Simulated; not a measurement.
# Ti6C4Al2, r2SCAN: a self-consistent calculation at fixed positions

Program: an electronic-structure code (development build), plane waves with its own PAW datasets. The cell is strained, with displaced atoms. It was generated, and needn't be a real material.

## Input

Lengths are in Å, energies in eV and positions fractional. Keys for the starting density, mixing and convergence are left out.

```yaml
crystal:
  lattice:
    - [1.583508, 2.664593, 0.008173]
    - [-1.554917, 2.648087, 0.004157]
    - [0.024484, 0.043405, 18.803745]
  atoms:
    - { symbol: Ti, position: [0.087549, 0.992794, 0.994956] }
    - { symbol: Ti, position: [0.979915, 0.949206, 0.509236] }
    - { symbol: C, position: [0.39105, 0.250631, 0.561965] }
    - { symbol: C, position: [0.62157, 0.593036, 0.075154] }
    - { symbol: C, position: [0.315902, 0.386655, 0.921962] }
    - { symbol: C, position: [0.678737, 0.643987, 0.430206] }
    - { symbol: Ti, position: [0.271906, 0.411619, 0.140934] }
    - { symbol: Ti, position: [0.65062, 0.668936, 0.616561] }
    - { symbol: Ti, position: [0.322734, 0.267106, 0.372266] }
    - { symbol: Ti, position: [0.705897, 0.692291, 0.868052] }
    - { symbol: Al, position: [0.10689, 0.975502, 0.26076] }
    - { symbol: Al, position: [0.025944, 0.003078, 0.735518] }
kpoints:
  mp_grid: { grid: [7, 7, 1], shift: [0.5, 0.5, 0.0] }
magnetization:
  spin_polarized: false
scf:
  occupations: { method: gaussian, width: 0.0565 }
  lower_state_search: "off"
hamiltonian:
  pseudopotentials: { kind: paw }
  xc: r2scan
basis:
  ecutwfc: 500
```

## Result

- Free energy: -17120.4309 eV per cell, -1426.7026 eV per atom (its zero depends on the PAW datasets)
- Energy extrapolated to zero smearing: -17120.4288 eV per cell
- Valence electrons: 94
- k-points at the start of the run: 25
- Spin: not polarised

Electrons near each atom are the smooth valence density's integral over a sphere (radii in Å: Ti 1.40, C 1.06, Al 1.40). The spheres may overlap, only waves up to 11 Å⁻¹ are summed, and the values aren't ionic charges.

| Atom | Electrons |
|---|---|
| Ti 1 | 11.17 |
| Ti 2 | 11.72 |
| C 3 | 4.29 |
| C 4 | 3.88 |
| C 5 | 4.03 |
| C 6 | 3.90 |
| Ti 7 | 11.20 |
| Ti 8 | 11.58 |
| Ti 9 | 11.32 |
| Ti 10 | 11.31 |
| Al 11 | 2.17 |
| Al 12 | 1.98 |

Long-wave Fourier components of the smooth valence density, as its integral over the cell times exp(-iG·r), in electrons:

| h k l | d, Å | Re | Im |
|---|---|---|---|
| 0 0 1 | 18.803 | -2.22 | -0.10 |
| 0 0 2 | 9.402 | 24.5 | -0.14 |
| 0 0 3 | 6.268 | -3.98 | 5.71 |
| 0 0 4 | 4.701 | -18.2 | -1.60 |
| 0 0 5 | 3.761 | 3.78 | 7.18 |
| 0 0 6 | 3.134 | 9.03 | -3.50 |
| 1 0 0 | 2.715 | -1.80 | -3.64 |
| 0 1 0 | 2.689 | -3.14 | 3.62 |
| 1 0 1 | 2.689 | -12.3 | -5.42 |
| 0 0 7 | 2.686 | 5.13 | 0.11 |
| 1 0 -1 | 2.685 | 17.1 | -4.45 |
| 0 1 1 | 2.663 | -16.9 | 2.92 |
| 0 1 -1 | 2.662 | 9.22 | -1.37 |
| 1 1 0 | 2.656 | -6.44 | -1.14 |

This state isn't known to be the ground state.
